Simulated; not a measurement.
# Mn2Cl6Cs2, a composed functional: a self-consistent calculation at fixed positions

Program: an electronic-structure code (development build), plane waves with its own PAW datasets. The cell is a known structure type with other elements put in, then strained and with its atoms displaced. It was generated, and needn't be a real material.

## Input

Lengths are in Å, energies in eV and positions fractional. Keys for the starting density, mixing and convergence are left out.

```yaml
crystal:
  lattice:
    - [3.767498, 6.636001, -0.175312]
    - [-3.54112, 6.505302, -0.057434]
    - [-0.100872, -0.11499, 6.489009]
  atoms:
    - { symbol: Mn, position: [0.997863, 0.001166, 0.977067] }
    - { symbol: Mn, position: [0.013938, 0.98196, 0.50597] }
    - { symbol: Cl, position: [0.131931, 0.168162, 0.251959] }
    - { symbol: Cl, position: [0.840191, 0.330338, 0.762991] }
    - { symbol: Cl, position: [0.684438, 0.143456, 0.256156] }
    - { symbol: Cl, position: [0.854968, 0.816632, 0.761942] }
    - { symbol: Cl, position: [0.133612, 0.735905, 0.274509] }
    - { symbol: Cl, position: [0.290627, 0.852476, 0.762313] }
    - { symbol: Cs, position: [0.338519, 0.316857, 0.741634] }
    - { symbol: Cs, position: [0.687501, 0.674013, 0.262789] }
kpoints:
  mp_grid: { grid: [3, 3, 3], shift: [0.5, 0.5, 0.5] }
magnetization:
  spin_polarized: false
scf:
  occupations: { method: fermi_dirac }
  lower_state_search: "off"
hamiltonian:
  pseudopotentials: { kind: paw }
  xc: { exchange: r2scan, correlation: pbesol }
basis:
  ecutwfc: 500
```

## Result

- Free energy: -25739.3413 eV per cell, -2573.9341 eV per atom (its zero depends on the PAW datasets)
- Energy extrapolated to zero smearing: -25739.1792 eV per cell
- Valence electrons: 90
- k-points at the start of the run: 14
- Spin: not polarised

Electrons near each atom are the smooth valence density's integral over a sphere (radii in Å: Mn 1.40, Cl 1.28, Cs 1.40). The spheres may overlap, only waves up to 11 Å⁻¹ are summed, and the values aren't ionic charges.

| Atom | Electrons |
|---|---|
| Mn 1 | 14.00 |
| Mn 2 | 14.17 |
| Cl 3 | 6.22 |
| Cl 4 | 6.22 |
| Cl 5 | 6.22 |
| Cl 6 | 6.22 |
| Cl 7 | 6.34 |
| Cl 8 | 6.27 |
| Cs 9 | 6.67 |
| Cs 10 | 6.68 |

Long-wave Fourier components of the smooth valence density, as its integral over the cell times exp(-iG·r), in electrons:

| h k l | d, Å | Re | Im |
|---|---|---|---|
| 1 1 0 | 6.565 | 27.9 | 0.15 |
| 0 0 1 | 6.484 | -0.86 | 2.46 |
| 1 0 0 | 6.477 | 32.1 | 0.21 |
| 0 1 0 | 6.291 | 30.5 | 2.26 |
| 1 1 -1 | 4.695 | 1.00 | -2.88 |
| 1 0 -1 | 4.687 | -3.01 | 0.55 |
| 0 1 1 | 4.537 | 1.90 | -2.06 |
| 1 1 1 | 4.535 | -1.01 | 0.40 |
| 0 1 -1 | 4.493 | -1.11 | -1.74 |
| 1 0 1 | 4.484 | 3.04 | 3.18 |
| 2 1 0 | 3.812 | 23.3 | -4.77 |
| 1 2 0 | 3.698 | 22.9 | 3.91 |
| 1 -1 0 | 3.651 | 23.0 | -6.03 |
| 2 1 -1 | 3.354 | 0.22 | -1.38 |

This state isn't known to be the ground state.
